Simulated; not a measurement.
# SmTe3, r2SCAN: a self-consistent calculation at fixed positions

Program: an electronic-structure code (development build), plane waves with its own PAW datasets. The cell is a known structure type with other elements put in, at an estimated volume. It was generated, and needn't be a real material.

## Input

Lengths are in Å, energies in eV and positions fractional. Keys for the starting density, mixing and convergence are left out.

```yaml
crystal:
  lattice:
    - [4.948211, 0.0, 0.0]
    - [0.0, 4.948211, 0.0]
    - [0.0, 0.0, 4.948211]
  atoms:
    - { symbol: Sm, position: [0.0, 0.0, 0.0] }
    - { symbol: Te, position: [0.0, 0.5, 0.5] }
    - { symbol: Te, position: [0.5, 0.0, 0.5] }
    - { symbol: Te, position: [0.5, 0.5, 0.0] }
kpoints:
  mp_grid: { grid: [4, 4, 4], shift: [0.5, 0.5, 0.5] }
magnetization:
  spin_polarized: false
scf:
  occupations: { method: fermi_dirac }
  lower_state_search: standard
hamiltonian:
  pseudopotentials: { kind: paw }
  xc: r2scan
basis:
  ecutwfc: 500
```

## Result

- Free energy: -29240.2291 eV per cell, -7310.0573 eV per atom (its zero depends on the PAW datasets)
- Energy extrapolated to zero smearing: -29240.1141 eV per cell
- Valence electrons: 64
- k-points at the start of the run: 32 (the crystal's symmetry wasn't imposed)
- Spin: not polarised

Electrons near each atom are the smooth valence density's integral over a sphere (radii in Å: Sm 1.40, Te 1.40). The spheres may overlap, only waves up to 11 Å⁻¹ are summed, and the values aren't ionic charges.

| Atom | Electrons |
|---|---|
| Sm 1 | 13.59 |
| Te 2 | 14.02 |
| Te 3 | 14.02 |
| Te 4 | 14.02 |

Long-wave Fourier components of the smooth valence density, as the integral over the cell of the density times exp(-iG·r), in electrons:

| h k l | d, Å | Re | Im |
|---|---|---|---|
| 0 0 1 | 4.948 | -0.64 | 0.00 |
| 0 1 0 | 4.948 | -0.64 | 0.00 |
| 1 0 0 | 4.948 | -0.64 | 0.00 |
| 0 1 1 | 3.499 | -0.79 | 0.00 |
| 0 1 -1 | 3.499 | -0.80 | 0.00 |
| 1 0 1 | 3.499 | -0.79 | 0.00 |
| 1 0 -1 | 3.499 | -0.80 | 0.00 |
| 1 1 0 | 3.499 | -0.79 | 0.00 |
| 1 -1 0 | 3.499 | -0.80 | 0.00 |
| 1 1 1 | 2.857 | 35.2 | 0.00 |
| 1 1 -1 | 2.857 | 35.2 | 0.00 |
| 1 -1 1 | 2.857 | 35.2 | 0.00 |
| 1 -1 -1 | 2.857 | 35.2 | 0.00 |
| 0 0 2 | 2.474 | 30.2 | 0.00 |

This state isn't known to be the ground state. Spin polarisation was switched off, and a magnetic state may lie much lower.
